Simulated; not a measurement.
# Na4I4, r2SCAN: a self-consistent calculation at fixed positions

Program: an electronic-structure code (development build), plane waves with its own PAW datasets. The cell is a known structure type with other elements put in, at an estimated volume, with no exact symmetry. It was generated, and needn't be a real material.

## Input

Lengths are in Å, energies in eV and positions fractional. Keys for the starting density, mixing and convergence are left out.

```yaml
crystal:
  lattice:
    - [4.43644835, 0.00390861, 0.0004225]
    - [0.00666278, 7.5668295, 7.637e-05]
    - [-0.00159478, -2.59377657, 7.23074896]
  atoms:
    - { symbol: Na, position: [0.037208, 0.765599, 0.250235] }
    - { symbol: Na, position: [0.526676, 0.78097, 0.754327] }
    - { symbol: Na, position: [0.013676, 0.235377, 0.748413] }
    - { symbol: Na, position: [0.525567, 0.24572, 0.255518] }
    - { symbol: I, position: [0.535847, 0.492295, 0.989053] }
    - { symbol: I, position: [0.028468, 0.493765, 0.490132] }
    - { symbol: I, position: [0.01705, 0.999908, 0.02123] }
    - { symbol: I, position: [0.535336, 0.011806, 0.513421] }
kpoints:
  mp_grid: { grid: [4, 3, 3], shift: [0.5, 0.0, 0.0] }
magnetization:
  spin_polarized: false
scf:
  occupations: { method: fermi_dirac, width: 0.014 }
  lower_state_search: "off"
hamiltonian:
  pseudopotentials: { kind: paw }
  xc: r2scan
basis:
  ecutwfc: 500
```

## Result

- Free energy: -36078.0516 eV per cell, -4509.7565 eV per atom (its zero depends on the PAW datasets)
- Energy extrapolated to zero smearing: -36078.0516 eV per cell
- Valence electrons: 104
- k-points at the start of the run: 18
- Spin: not polarised

Electrons near each atom are the smooth valence density's integral over a sphere (radii in Å: Na 1.40, I 1.40). The spheres may overlap, only waves up to 11 Å⁻¹ are summed, and the values aren't ionic charges.

| Atom | Electrons |
|---|---|
| Na 1 | 8.24 |
| Na 2 | 8.23 |
| Na 3 | 8.26 |
| Na 4 | 8.25 |
| I 5 | 15.17 |
| I 6 | 15.17 |
| I 7 | 15.20 |
| I 8 | 15.20 |

Long-wave Fourier components of the smooth valence density, as its integral over the cell times exp(-iG·r), in electrons:

| h k l | d, Å | Re | Im |
|---|---|---|---|
| 0 0 1 | 7.231 | -0.24 | -0.65 |
| 0 1 0 | 7.122 | 3.28 | -2.65 |
| 0 1 -1 | 6.235 | -0.20 | 1.07 |
| 1 0 0 | 4.436 | 0.34 | 2.17 |
| 0 1 1 | 4.387 | 0.18 | 1.86 |
| 1 0 1 | 3.782 | -1.80 | -3.05 |
| 1 0 -1 | 3.781 | 1.83 | 4.86 |
| 0 1 -2 | 3.780 | -3.29 | 6.51 |
| 1 1 0 | 3.769 | 1.18 | 1.82 |
| 1 -1 0 | 3.763 | -1.34 | -0.10 |
| 0 2 -1 | 3.733 | 0.46 | 2.10 |
| 1 1 -1 | 3.617 | 18.5 | -1.98 |
| 0 0 2 | 3.615 | 17.8 | -1.25 |
| 1 -1 1 | 3.612 | 17.8 | -6.01 |

This state isn't known to be the ground state.
